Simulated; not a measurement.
# Ir2B2Tb, HSE06: a self-consistent calculation at fixed positions

Program: an electronic-structure code (development build), plane waves with its own PAW datasets. The cell is a known structure type with other elements put in, at an estimated volume. It was generated, and needn't be a real material.

## Input

Lengths are in Å, energies in eV and positions fractional. Keys for the starting density, mixing and convergence are left out.

```yaml
crystal:
  lattice:
    - [0.0, 3.673261, 0.0]
    - [3.673261, 0.0, 0.0]
    - [1.836631, 1.836631, -4.527613]
  atoms:
    - { symbol: Ir, position: [0.75, 0.25, 0.5] }
    - { symbol: Ir, position: [0.25, 0.75, 0.5] }
    - { symbol: B, position: [0.375, 0.375, 0.25] }
    - { symbol: B, position: [0.625, 0.625, 0.75] }
    - { symbol: Tb, position: [0.0, 0.0, 0.0] }
kpoints:
  mp_grid: { grid: [3, 3, 3], shift: [0, 0, 0] }
magnetization:
  spin_polarized: false
scf:
  occupations: { method: fermi_dirac }
hamiltonian:
  pseudopotentials: { kind: paw }
  xc: hse06
basis:
  ecutwfc: 420
```

## Result

The hybrid ran on the mesh above. Its free energy and density were then corrected to a 5×5×4 mesh, by adding the change that a PBE run showed between the two meshes.

- Free energy: -34127.6077 eV per cell, -6825.5215 eV per atom (its zero depends on the PAW datasets)
- Valence electrons: 59
- Spin: not polarised

Electrons near each atom are the smooth valence density's integral over a sphere (radii in Å: Ir 1.40, B 1.15, Tb 1.40). The spheres may overlap, only waves up to 11 Å⁻¹ are summed, and the values aren't ionic charges.

| Atom | Electrons |
|---|---|
| Ir 1 | 16.78 |
| Ir 2 | 16.78 |
| B 3 | 3.16 |
| B 4 | 3.16 |
| Tb 5 | 17.01 |

Long-wave Fourier components of the smooth valence density, as its integral over the cell times exp(-iG·r), in electrons:

| h k l | d, Å | Re | Im |
|---|---|---|---|
| 0 0 1 | 4.528 | -11.8 | 0.00 |
| 0 1 0 | 3.404 | 10.3 | 0.00 |
| 0 1 1 | 3.404 | 10.3 | 0.00 |
| 1 0 0 | 3.404 | 10.3 | 0.00 |
| 1 0 1 | 3.404 | 10.3 | 0.00 |
| 1 1 1 | 2.597 | -4.73 | 0.00 |
| 1 -1 0 | 2.597 | -4.73 | 0.00 |
| 0 1 -1 | 2.332 | 10.3 | 0.00 |
| 1 0 -1 | 2.332 | 10.3 | 0.00 |
| 0 1 2 | 2.332 | 10.3 | 0.00 |
| 1 0 2 | 2.332 | 10.3 | 0.00 |
| 0 0 2 | 2.264 | 21.1 | 0.00 |
| 1 1 0 | 2.253 | 22.6 | 0.00 |
| 1 1 2 | 2.253 | 22.6 | 0.00 |

A later search on this cell and these settings reached a lower state, so the state above isn't the ground state.
